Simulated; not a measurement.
# La4Sb4Au4, a composed functional: a self-consistent calculation at fixed positions

Program: an electronic-structure code (development build), plane waves with its own PAW datasets. The cell is a known structure type with other elements put in, at an estimated volume, with no exact symmetry. It was generated, and needn't be a real material.

## Input

Lengths are in Å, energies in eV and positions fractional. Keys for the starting density, mixing and convergence are left out.

```yaml
crystal:
  lattice:
    - [2.31168093, 3.99729033, -0.00367054]
    - [-4.62701942, 0.0021053, 0.00076565]
    - [-0.00275515, -0.01365697, 16.62269872]
  atoms:
    - { symbol: La, position: [0.95399, 0.93686, 0.002914] }
    - { symbol: La, position: [0.031947, 0.051838, 0.506187] }
    - { symbol: Sb, position: [0.772309, 0.347202, 0.117454] }
    - { symbol: Sb, position: [0.384811, 0.713672, 0.612585] }
    - { symbol: Sb, position: [0.629834, 0.291439, 0.399722] }
    - { symbol: Sb, position: [0.282619, 0.582588, 0.890734] }
    - { symbol: Au, position: [0.708237, 0.294795, 0.653012] }
    - { symbol: Au, position: [0.421541, 0.648626, 0.140645] }
    - { symbol: Au, position: [0.593158, 0.308619, 0.834459] }
    - { symbol: Au, position: [0.305214, 0.551992, 0.311612] }
    - { symbol: La, position: [0.985084, 0.976635, 0.243525] }
    - { symbol: La, position: [0.03228, 0.941232, 0.722377] }
kpoints:
  mp_grid: { grid: [5, 5, 1], shift: [0.5, 0.0, 0.5] }
magnetization:
  spin_polarized: false
scf:
  occupations: { method: fermi_dirac }
  lower_state_search: "off"
hamiltonian:
  pseudopotentials: { kind: paw }
  xc: { exchange: { slater: 0.53, rpbe: 0.47 }, correlation: pbe }
basis:
  ecutwfc: 420
```

## Result

- Free energy: -101861.0728 eV per cell, -8488.4227 eV per atom (its zero depends on the PAW datasets)
- Energy extrapolated to zero smearing: -101861.0323 eV per cell
- Valence electrons: 180
- k-points at the start of the run: 13
- Spin: not polarised

Electrons near each atom are the smooth valence density's integral over a sphere (radii in Å: La 1.40, Sb 1.40, Au 1.40). The spheres may overlap, only waves up to 11 Å⁻¹ are summed, and the values aren't ionic charges.

| Atom | Electrons |
|---|---|
| La 1 | 8.22 |
| La 2 | 8.25 |
| Sb 3 | 13.36 |
| Sb 4 | 13.46 |
| Sb 5 | 13.17 |
| Sb 6 | 13.22 |
| Au 7 | 18.14 |
| Au 8 | 18.05 |
| Au 9 | 17.90 |
| Au 10 | 18.00 |
| La 11 | 8.40 |
| La 12 | 8.37 |

Long-wave Fourier components of the smooth valence density, as its integral over the cell times exp(-iG·r), in electrons:

| h k l | d, Å | Re | Im |
|---|---|---|---|
| 0 0 1 | 16.623 | 1.36 | 0.08 |
| 0 0 2 | 8.311 | -20.0 | -11.8 |
| 0 0 3 | 5.541 | 0.15 | 4.58 |
| 0 0 4 | 4.156 | -49.2 | -3.13 |
| 0 1 0 | 4.006 | -29.7 | -11.0 |
| 1 -1 0 | 4.003 | -14.3 | 9.42 |
| 1 0 0 | 3.998 | -26.3 | 2.25 |
| 0 1 -1 | 3.895 | -21.3 | -0.94 |
| 0 1 1 | 3.894 | 3.04 | 17.6 |
| 1 -1 -1 | 3.893 | -18.6 | 15.3 |
| 1 -1 1 | 3.891 | 28.1 | -6.42 |
| 1 0 -1 | 3.889 | 11.2 | 1.27 |
| 1 0 1 | 3.886 | -9.89 | -3.63 |
| 0 1 -2 | 3.610 | -2.26 | 9.44 |

This state isn't known to be the ground state.
